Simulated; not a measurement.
# Tm2Sb4Ag2, a composed functional: a self-consistent calculation at fixed positions

Program: an electronic-structure code (development build), plane waves with its own PAW datasets. The cell is a known structure type with other elements put in, at an estimated volume. It was generated, and needn't be a real material.

## Input

Lengths are in Å, energies in eV and positions fractional. Keys for the starting density, mixing and convergence are left out.

```yaml
crystal:
  lattice:
    - [4.279123, 0.0, 0.0]
    - [0.0, 4.279123, 0.0]
    - [0.0, 0.0, 10.487642]
  atoms:
    - { symbol: Tm, position: [0.25, 0.25, 0.2651] }
    - { symbol: Tm, position: [0.75, 0.75, 0.7349] }
    - { symbol: Sb, position: [0.25, 0.25, 0.8148] }
    - { symbol: Sb, position: [0.75, 0.75, 0.1852] }
    - { symbol: Ag, position: [0.75, 0.25, 0.0] }
    - { symbol: Ag, position: [0.25, 0.75, 0.0] }
    - { symbol: Sb, position: [0.75, 0.25, 0.5] }
    - { symbol: Sb, position: [0.25, 0.75, 0.5] }
kpoints:
  mp_grid: { grid: [4, 4, 2], shift: [0.5, 0.5, 0.5] }
magnetization:
  spin_polarized: false
scf:
  occupations: { method: fermi_dirac }
  lower_state_search: "off"
hamiltonian:
  pseudopotentials: { kind: paw }
  xc: { exchange: pbe, correlation: vwn5 }
basis:
  ecutwfc: 420
```

## Result

- Free energy: -67449.6912 eV per cell, -8431.2114 eV per atom (its zero depends on the PAW datasets)
- Energy extrapolated to zero smearing: -67449.3335 eV per cell
- Valence electrons: 144
- k-points at the start of the run: 3
- Spin: not polarised

Electrons near each atom are the smooth valence density's integral over a sphere (radii in Å: Tm 1.40, Sb 1.40, Ag 1.40). The spheres may overlap, only waves up to 11 Å⁻¹ are summed, and the values aren't ionic charges.

| Atom | Electrons |
|---|---|
| Tm 1 | 20.93 |
| Tm 2 | 20.93 |
| Sb 3 | 13.29 |
| Sb 4 | 13.29 |
| Ag 5 | 18.12 |
| Ag 6 | 18.12 |
| Sb 7 | 13.23 |
| Sb 8 | 13.23 |

Long-wave Fourier components of the smooth valence density, as its integral over the cell times exp(-iG·r), in electrons:

| h k l | d, Å | Re | Im |
|---|---|---|---|
| 0 0 1 | 10.488 | 15.2 | 0.00 |
| 0 0 2 | 5.244 | 1.56 | 0.00 |
| 0 1 1 | 3.962 | -16.0 | 0.00 |
| 0 1 -1 | 3.962 | 16.0 | 0.00 |
| 1 0 1 | 3.962 | -16.0 | 0.00 |
| 1 0 -1 | 3.962 | 16.0 | 0.00 |
| 0 0 3 | 3.496 | -1.19 | 0.00 |
| 0 1 2 | 3.315 | 20.4 | 0.00 |
| 0 1 -2 | 3.315 | -20.4 | 0.00 |
| 1 0 2 | 3.315 | 20.4 | 0.00 |
| 1 0 -2 | 3.315 | -20.4 | 0.00 |
| 1 1 0 | 3.026 | -6.11 | 0.00 |
| 1 -1 0 | 3.026 | 6.11 | 0.00 |
| 1 1 1 | 2.907 | 3.45 | 0.00 |

This state isn't known to be the ground state.
